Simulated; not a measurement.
# Nb4Se8Ga, a composed functional: a self-consistent calculation at fixed positions

Program: an electronic-structure code (development build), plane waves with its own PAW datasets. The cell is strained, with displaced atoms. It was generated, and needn't be a real material.

## Input

Lengths are in Å, energies in eV and positions fractional. Keys for the starting density, mixing and convergence are left out.

```yaml
crystal:
  lattice:
    - [-0.017197, 5.120623, 5.20694]
    - [5.203652, -0.100019, 5.289762]
    - [5.010777, 5.01057, 0.092856]
  atoms:
    - { symbol: Nb, position: [0.400906, 0.393849, 0.383273] }
    - { symbol: Nb, position: [0.795847, 0.403567, 0.393234] }
    - { symbol: Nb, position: [0.392899, 0.402509, 0.813508] }
    - { symbol: Nb, position: [0.406527, 0.816955, 0.39881] }
    - { symbol: Se, position: [0.645618, 0.631557, 0.641323] }
    - { symbol: Se, position: [0.084562, 0.634733, 0.64747] }
    - { symbol: Se, position: [0.636225, 0.635867, 0.087089] }
    - { symbol: Se, position: [0.634493, 0.094166, 0.625458] }
    - { symbol: Se, position: [0.133053, 0.13181, 0.131499] }
    - { symbol: Se, position: [0.586987, 0.136307, 0.147456] }
    - { symbol: Se, position: [0.13937, 0.115025, 0.607855] }
    - { symbol: Se, position: [0.131194, 0.596985, 0.132123] }
    - { symbol: Ga, position: [0.001651, 0.004495, 0.996418] }
kpoints:
  mp_grid: { grid: [3, 3, 3], shift: [0.0, 0.5, 0.5] }
magnetization:
  spin_polarized: false
scf:
  occupations: { method: fermi_dirac }
  lower_state_search: "off"
hamiltonian:
  pseudopotentials: { kind: paw }
  xc: { exchange: { rpw86: 0.14, pbe: 0.86 }, correlation: pbe }
basis:
  ecutwfc: 420
```

## Result

- Free energy: -65818.6797 eV per cell, -5062.9754 eV per atom (its zero depends on the PAW datasets)
- Energy extrapolated to zero smearing: -65818.5806 eV per cell
- Valence electrons: 193
- k-points at the start of the run: 14
- Spin: not polarised

Electrons near each atom are the smooth valence density's integral over a sphere (radii in Å: Nb 1.40, Se 1.40, Ga 1.40). The spheres may overlap, only waves up to 11 Å⁻¹ are summed, and the values aren't ionic charges.

| Atom | Electrons |
|---|---|
| Nb 1 | 11.48 |
| Nb 2 | 11.52 |
| Nb 3 | 11.47 |
| Nb 4 | 11.45 |
| Se 5 | 15.26 |
| Se 6 | 15.16 |
| Se 7 | 15.31 |
| Se 8 | 15.21 |
| Se 9 | 15.17 |
| Se 10 | 15.24 |
| Se 11 | 15.24 |
| Se 12 | 15.17 |
| Ga 13 | 12.31 |

Long-wave Fourier components of the smooth valence density, as its integral over the cell times exp(-iG·r), in electrons:

| h k l | d, Å | Re | Im |
|---|---|---|---|
| 0 1 0 | 6.084 | -8.98 | -8.07 |
| 1 0 0 | 5.957 | -10.6 | -7.78 |
| 1 1 1 | 5.926 | -6.87 | 7.82 |
| 0 0 1 | 5.786 | -8.00 | -8.23 |
| 1 1 0 | 5.200 | 7.22 | -0.91 |
| 1 0 1 | 5.112 | 11.5 | 0.47 |
| 0 1 1 | 5.110 | 2.31 | -0.14 |
| 1 2 1 | 3.708 | 13.0 | -0.07 |
| 1 -1 0 | 3.691 | 14.6 | -5.39 |
| 2 1 1 | 3.651 | 14.7 | -1.35 |
| 0 1 -1 | 3.640 | 13.1 | 0.44 |
| 1 0 -1 | 3.584 | 14.7 | -6.56 |
| 1 1 2 | 3.542 | 12.7 | -1.08 |
| 1 2 0 | 3.165 | 17.8 | -14.5 |

This state isn't known to be the ground state.
